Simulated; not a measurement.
# PrMn2Si2, PBE +U: a self-consistent calculation at fixed positions

Program: an electronic-structure code (development build), plane waves with its own PAW datasets. The cell matches entry 1008545 of the Crystallography Open Database, at 0.976 times its volume per atom.

## Input

Lengths are in Å, energies in eV and positions fractional. Keys for the starting density, mixing and convergence are left out.

```yaml
crystal:
  lattice:
    - [-1.99319007, 1.99319007, 5.23268186]
    - [1.99319007, -1.99319007, 5.23268186]
    - [1.99319007, 1.99319007, -5.23268186]
  atoms:
    - { symbol: Pr, position: [0.0, 0.0, 0.0], spin: 2.0 }
    - { symbol: Mn, position: [0.75, 0.25, 0.5], spin: 4.5 }
    - { symbol: Mn, position: [0.25, 0.75, 0.5], spin: 4.5 }
    - { symbol: Si, position: [0.3807, 0.3807, 0.0] }
    - { symbol: Si, position: [0.6193, 0.6193, 0.0] }
kpoints:
  mp_grid: { grid: [5, 5, 6], shift: [0.0, 0.0, 0.0] }
magnetization:
  spin_polarized: true
scf:
  occupations: { method: fermi_dirac, width: 0.0898 }
hamiltonian:
  pseudopotentials: { kind: paw }
  xc: pbe
  hubbard:
    projectors: all-electron-ortho-atomic
    sites: [{ species: Mn, l: d, u_eff: 5.72 }]
basis:
  ecutwfc: 420
```

## Result

- Free energy: -16000.4770 eV per cell, -3200.0954 eV per atom (its zero depends on the PAW datasets)
- Energy extrapolated to zero smearing: -16000.3893 eV per cell
- Valence electrons: 51
- k-points at the start of the run: 48
- Spin: collinear
- Total spin moment of the cell: about 6.1 μB

Electrons near each atom are the smooth valence density's integral over a sphere (radii in Å: Pr 1.40, Mn 1.40, Si 1.40). The spheres may overlap, only waves up to 11 Å⁻¹ are summed, and the values aren't ionic charges. The spin moments are the program's own, from other spheres that don't overlap.

| Atom | Electrons | Spin moment, μB |
|---|---|---|
| Pr 1 | 10.54 | -2.03 |
| Mn 2 | 14.55 | 3.97 |
| Mn 3 | 14.55 | 3.97 |
| Si 4 | 3.79 | -0.11 |
| Si 5 | 3.79 | -0.11 |

Long-wave Fourier components of the smooth valence density, as its integral over the cell times exp(-iG·r), in electrons:

| h k l | d, Å | Re | Im |
|---|---|---|---|
| 1 1 -1 | 5.233 | -16.1 | 0.00 |
| 0 1 0 | 3.725 | 4.68 | 0.00 |
| 0 1 -1 | 3.725 | 4.68 | 0.00 |
| 1 0 0 | 3.725 | 4.68 | 0.00 |
| 1 0 -1 | 3.725 | 4.68 | 0.00 |
| 0 0 1 | 2.819 | -13.0 | 0.00 |
| 1 -1 0 | 2.819 | -13.0 | 0.00 |
| 1 2 -2 | 2.625 | 5.44 | 0.00 |
| 1 2 -1 | 2.625 | 5.44 | 0.00 |
| 2 1 -2 | 2.625 | 5.44 | 0.00 |
| 2 1 -1 | 2.625 | 5.44 | 0.00 |
| 2 2 -2 | 2.616 | 21.8 | 0.00 |
| 0 2 -1 | 2.482 | 22.2 | 0.00 |
| 1 1 0 | 2.482 | 22.2 | 0.00 |

This state isn't known to be the ground state. An open f shell has many self-consistent states, and a run often ends in a higher one.
